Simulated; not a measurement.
# Na2Mg4Cl2, HSE06: a self-consistent calculation at fixed positions

Program: an electronic-structure code (development build), plane waves with its own PAW datasets. The cell is a known structure type with other elements put in, at an estimated volume. It was generated, and needn't be a real material.

## Input

Lengths are in Å, energies in eV and positions fractional. Keys for the starting density, mixing and convergence are left out.

```yaml
crystal:
  lattice:
    - [5.48746, 0.0, 0.0]
    - [-0.006704, 5.484635, 0.0]
    - [-2.561329, -2.566517, 5.314654]
  atoms:
    - { symbol: Na, position: [0.3684, 0.6338, 0.7495] }
    - { symbol: Na, position: [0.6316, 0.3662, 0.2505] }
    - { symbol: Mg, position: [0.3091, 0.1319, 0.7399] }
    - { symbol: Mg, position: [0.6909, 0.8681, 0.2601] }
    - { symbol: Cl, position: [0.10271, 0.89721, 0.25] }
    - { symbol: Cl, position: [0.89729, 0.10279, 0.75] }
    - { symbol: Mg, position: [0.1319, 0.3093, 0.2406] }
    - { symbol: Mg, position: [0.8681, 0.6907, 0.7594] }
kpoints:
  mp_grid: { grid: [2, 2, 2], shift: [0, 0, 0] }
magnetization:
  spin_polarized: false
scf:
  occupations: { method: fermi_dirac, width: 0.0113 }
hamiltonian:
  pseudopotentials: { kind: paw }
  xc: hse06
basis:
  ecutwfc: 420
```

## Result

The hybrid ran on the mesh above. Its free energy and density were then corrected to a 4×4×4 mesh, by adding the change that a PBE run showed between the two meshes.

- Free energy: -12827.4846 eV per cell, -1603.4356 eV per atom (its zero depends on the PAW datasets)
- Valence electrons: 72
- k-points at the start of the run: 8
- Spin: not polarised

Electrons near each atom are the smooth valence density's integral over a sphere (radii in Å: Na 1.40, Mg 1.40, Cl 1.28). The spheres may overlap, only waves up to 11 Å⁻¹ are summed, and the values aren't ionic charges.

| Atom | Electrons |
|---|---|
| Na 1 | 8.60 |
| Na 2 | 8.60 |
| Mg 3 | 9.04 |
| Mg 4 | 9.04 |
| Cl 5 | 6.38 |
| Cl 6 | 6.38 |
| Mg 7 | 9.04 |
| Mg 8 | 9.04 |

Long-wave Fourier components of the smooth valence density, as its integral over the cell times exp(-iG·r), in electrons:

| h k l | d, Å | Re | Im |
|---|---|---|---|
| 0 0 1 | 5.315 | -0.12 | 0.00 |
| 1 0 0 | 4.942 | 3.05 | 0.00 |
| 0 1 0 | 4.939 | 3.19 | 0.00 |
| 1 0 -1 | 4.808 | -7.43 | 0.00 |
| 0 1 -1 | 4.808 | 7.61 | 0.00 |
| 1 -1 0 | 3.882 | 14.9 | 0.00 |
| 1 1 -1 | 3.873 | -0.20 | 0.00 |
| 1 1 0 | 3.203 | -5.85 | 0.00 |
| 1 -1 1 | 3.135 | 5.19 | 0.00 |
| 1 -1 -1 | 3.134 | -5.25 | 0.00 |
| 1 1 -2 | 3.062 | 6.94 | 0.00 |
| 1 0 1 | 3.023 | 8.87 | 0.00 |
| 0 1 1 | 3.022 | -8.95 | 0.00 |
| 0 1 -2 | 2.932 | 1.54 | 0.00 |

This state isn't known to be the ground state.
